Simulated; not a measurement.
# Ca3LaTe4, r2SCAN: a self-consistent calculation at fixed positions

Program: an electronic-structure code (development build), plane waves with its own PAW datasets. The cell is a crystal's, with a point defect. It was generated, and needn't be a real material.

## Input

Lengths are in Å, energies in eV and positions fractional. Keys for the starting density, mixing and convergence are left out.

```yaml
crystal:
  lattice:
    - [-3.189225, 3.177599, 6.494566]
    - [3.237791, -3.244355, 6.552227]
    - [3.277247, 3.274716, -0.004547]
  atoms:
    - { symbol: Ca, position: [0.000852, 0.034764, 0.99145] }
    - { symbol: Ca, position: [0.964081, 0.520258, 0.509216] }
    - { symbol: Ca, position: [0.477639, 0.002611, 0.488643] }
    - { symbol: La, position: [0.504478, 0.504005, 0.026963] }
    - { symbol: Te, position: [0.293176, 0.234658, 0.007849] }
    - { symbol: Te, position: [0.248304, 0.783051, 0.525884] }
    - { symbol: Te, position: [0.765301, 0.23301, 0.485357] }
    - { symbol: Te, position: [0.761597, 0.750938, 0.026615] }
kpoints:
  mp_grid: { grid: [3, 3, 4], shift: [0.5, 0.0, 0.5] }
magnetization:
  spin_polarized: false
scf:
  occupations: { method: cold, width: 0.0299 }
  lower_state_search: "off"
hamiltonian:
  pseudopotentials: { kind: paw }
  xc: r2scan
basis:
  ecutwfc: 500
```

## Result

- Free energy: -39723.0938 eV per cell, -4965.3867 eV per atom (its zero depends on the PAW datasets)
- Energy extrapolated to zero smearing: -39723.0937 eV per cell
- Valence electrons: 105
- k-points at the start of the run: 18
- Spin: not polarised

Electrons near each atom are the smooth valence density's integral over a sphere (radii in Å: Ca 1.40, La 1.40, Te 1.40). The spheres may overlap, only waves up to 11 Å⁻¹ are summed, and the values aren't ionic charges.

| Atom | Electrons |
|---|---|
| Ca 1 | 8.38 |
| Ca 2 | 8.33 |
| Ca 3 | 8.42 |
| La 4 | 8.13 |
| Te 5 | 14.27 |
| Te 6 | 14.24 |
| Te 7 | 14.26 |
| Te 8 | 14.25 |

Long-wave Fourier components of the smooth valence density, as its integral over the cell times exp(-iG·r), in electrons:

| h k l | d, Å | Re | Im |
|---|---|---|---|
| 0 1 0 | 7.500 | 5.71 | -0.86 |
| 1 0 0 | 7.412 | -1.69 | 1.36 |
| 1 1 0 | 6.523 | -0.03 | -3.28 |
| 0 0 1 | 4.633 | -0.64 | -2.70 |
| 1 -1 0 | 4.543 | -0.55 | -7.73 |
| 0 1 -1 | 3.942 | -0.09 | -2.56 |
| 1 2 0 | 3.942 | 6.22 | -4.23 |
| 0 1 1 | 3.941 | -3.08 | -1.22 |
| 1 0 -1 | 3.932 | -6.47 | -2.35 |
| 1 0 1 | 3.925 | 1.93 | 1.88 |
| 2 1 0 | 3.903 | 3.08 | -2.26 |
| 1 1 -1 | 3.781 | -20.2 | 1.93 |
| 1 1 1 | 3.774 | -18.9 | 7.34 |
| 0 2 0 | 3.750 | -19.3 | -4.81 |

This state isn't known to be the ground state.
